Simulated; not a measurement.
# Ce6H4Be4, r2SCAN: a self-consistent calculation at fixed positions

Program: an electronic-structure code (development build), plane waves with its own PAW datasets. The cell is a known structure type with other elements put in, at an estimated volume. It was generated, and needn't be a real material.

## Input

Lengths are in Å, energies in eV and positions fractional. Keys for the starting density, mixing and convergence are left out.

```yaml
crystal:
  lattice:
    - [0.0, 3.534548, 0.0]
    - [8.084285, -1.767274, 0.0]
    - [-2.833604, 1.767274, -8.618894]
  atoms:
    - { symbol: Ce, position: [0.46514, 0.62301, 0.69273] }
    - { symbol: Ce, position: [0.53486, 0.37699, 0.30727] }
    - { symbol: Ce, position: [0.24647, 0.69014, 0.1972] }
    - { symbol: Ce, position: [0.75353, 0.30986, 0.8028] }
    - { symbol: Ce, position: [0.16911, 0.94808, 0.60986] }
    - { symbol: Ce, position: [0.83089, 0.05192, 0.39014] }
    - { symbol: H, position: [0.85845, 0.65895, 0.94205] }
    - { symbol: H, position: [0.14155, 0.34105, 0.05795] }
    - { symbol: H, position: [0.57512, 0.98194, 0.8317] }
    - { symbol: H, position: [0.42488, 0.01806, 0.1683] }
    - { symbol: Be, position: [0.66024, 0.73568, 0.4152] }
    - { symbol: Be, position: [0.33976, 0.26432, 0.5848] }
    - { symbol: Be, position: [0.07309, 0.61488, 0.4687] }
    - { symbol: Be, position: [0.92691, 0.38512, 0.5313] }
kpoints:
  mp_grid: { grid: [5, 3, 2], shift: [0.0, 0.5, 0.0] }
magnetization:
  spin_polarized: false
scf:
  occupations: { method: fermi_dirac }
  lower_state_search: standard
hamiltonian:
  pseudopotentials: { kind: paw }
  xc: r2scan
basis:
  ecutwfc: 500
```

## Result

- Free energy: -39972.5961 eV per cell, -2855.1854 eV per atom (its zero depends on the PAW datasets)
- Energy extrapolated to zero smearing: -39972.2113 eV per cell
- Valence electrons: 84
- k-points at the start of the run: 16
- Spin: not polarised

Electrons near each atom are the smooth valence density's integral over a sphere (radii in Å: Ce 1.40, H 0.66, Be 1.31). The spheres may overlap, only waves up to 11 Å⁻¹ are summed, and the values aren't ionic charges.

| Atom | Electrons |
|---|---|
| Ce 1 | 9.50 |
| Ce 2 | 9.50 |
| Ce 3 | 9.44 |
| Ce 4 | 9.44 |
| Ce 5 | 9.66 |
| Ce 6 | 9.66 |
| H 7 | 0.59 |
| H 8 | 0.59 |
| H 9 | 0.59 |
| H 10 | 0.59 |
| Be 11 | 2.48 |
| Be 12 | 2.48 |
| Be 13 | 2.50 |
| Be 14 | 2.50 |

Long-wave Fourier components of the smooth valence density, as its integral over the cell times exp(-iG·r), in electrons:

| h k l | d, Å | Re | Im |
|---|---|---|---|
| 0 0 1 | 8.619 | -20.8 | 0.00 |
| 0 1 0 | 7.680 | -4.78 | 0.00 |
| 0 1 -1 | 6.904 | -10.8 | 0.00 |
| 0 1 1 | 5.009 | -5.84 | 0.00 |
| 0 1 -2 | 4.388 | -4.04 | 0.00 |
| 0 0 2 | 4.309 | -15.5 | 0.00 |
| 0 2 -1 | 4.003 | -7.88 | 0.00 |
| 0 2 0 | 3.840 | 0.46 | 0.00 |
| 0 2 -2 | 3.452 | 9.99 | 0.00 |
| 1 0 0 | 3.424 | -4.90 | 0.00 |
| 1 -1 1 | 3.424 | -4.91 | 0.00 |
| 0 1 2 | 3.339 | 19.9 | 0.00 |
| 1 0 1 | 3.333 | -3.11 | 0.00 |
| 1 -1 0 | 3.333 | -3.11 | 0.00 |

This state isn't known to be the ground state.
